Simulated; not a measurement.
# I6Cs2Te, a composed functional: a self-consistent calculation at fixed positions

Program: an electronic-structure code (development build), plane waves with its own PAW datasets. The cell is strained, with displaced atoms. It was generated, and needn't be a real material.

## Input

Lengths are in Å, energies in eV and positions fractional. Keys for the starting density, mixing and convergence are left out.

```yaml
crystal:
  lattice:
    - [0.005209, 5.861015, 5.777778]
    - [5.859804, 0.038362, 5.744625]
    - [5.866018, 5.834076, 0.032148]
  atoms:
    - { symbol: I, position: [0.759305, 0.263302, 0.251292] }
    - { symbol: I, position: [0.221449, 0.774505, 0.269734] }
    - { symbol: I, position: [0.243807, 0.759341, 0.767653] }
    - { symbol: I, position: [0.756692, 0.199783, 0.800711] }
    - { symbol: I, position: [0.311646, 0.254721, 0.768619] }
    - { symbol: I, position: [0.740756, 0.75637, 0.277971] }
    - { symbol: Cs, position: [0.252891, 0.28773, 0.224625] }
    - { symbol: Cs, position: [0.738406, 0.750744, 0.741458] }
    - { symbol: Te, position: [0.016754, 0.95911, 0.023277] }
kpoints:
  mp_grid: { grid: [3, 3, 3], shift: [0.5, 0.5, 0.5] }
magnetization:
  spin_polarized: false
scf:
  occupations: { method: gaussian, width: 0.1196 }
  lower_state_search: "off"
hamiltonian:
  pseudopotentials: { kind: paw }
  xc: { exchange: slater, correlation: lda }
basis:
  ecutwfc: 420
```

## Result

- Free energy: -61978.3606 eV per cell, -6886.4845 eV per atom (its zero depends on the PAW datasets)
- Energy extrapolated to zero smearing: -61978.3606 eV per cell
- Valence electrons: 136
- k-points at the start of the run: 14
- Spin: not polarised

Electrons near each atom are the smooth valence density's integral over a sphere (radii in Å: I 1.40, Cs 1.40, Te 1.40). The spheres may overlap, only waves up to 11 Å⁻¹ are summed, and the values aren't ionic charges.

| Atom | Electrons |
|---|---|
| I 1 | 15.06 |
| I 2 | 15.14 |
| I 3 | 15.12 |
| I 4 | 15.12 |
| I 5 | 15.05 |
| I 6 | 15.08 |
| Cs 7 | 6.66 |
| Cs 8 | 6.66 |
| Te 9 | 14.03 |

Long-wave Fourier components of the smooth valence density, as the integral over the cell of the density times exp(-iG·r), in electrons:

| h k l | d, Å | Re | Im |
|---|---|---|---|
| 1 1 1 | 6.739 | 8.99 | 1.88 |
| 1 0 0 | 6.731 | 11.4 | -0.10 |
| 0 0 1 | 6.689 | 18.1 | -2.52 |
| 0 1 0 | 6.679 | 18.6 | 3.97 |
| 0 1 1 | 5.860 | 28.8 | -3.83 |
| 1 0 1 | 5.828 | 28.3 | -11.5 |
| 1 1 0 | 5.745 | 30.1 | 10.8 |
| 1 1 2 | 4.136 | -6.07 | 0.10 |
| 1 -1 0 | 4.128 | -4.38 | -7.09 |
| 2 1 1 | 4.115 | 0.34 | 6.94 |
| 1 0 -1 | 4.103 | -4.46 | 6.09 |
| 1 2 1 | 4.102 | -3.03 | 16.8 |
| 0 1 -1 | 4.068 | -2.97 | -7.80 |
| 1 2 2 | 3.531 | 1.71 | 3.90 |

This state isn't known to be the ground state.
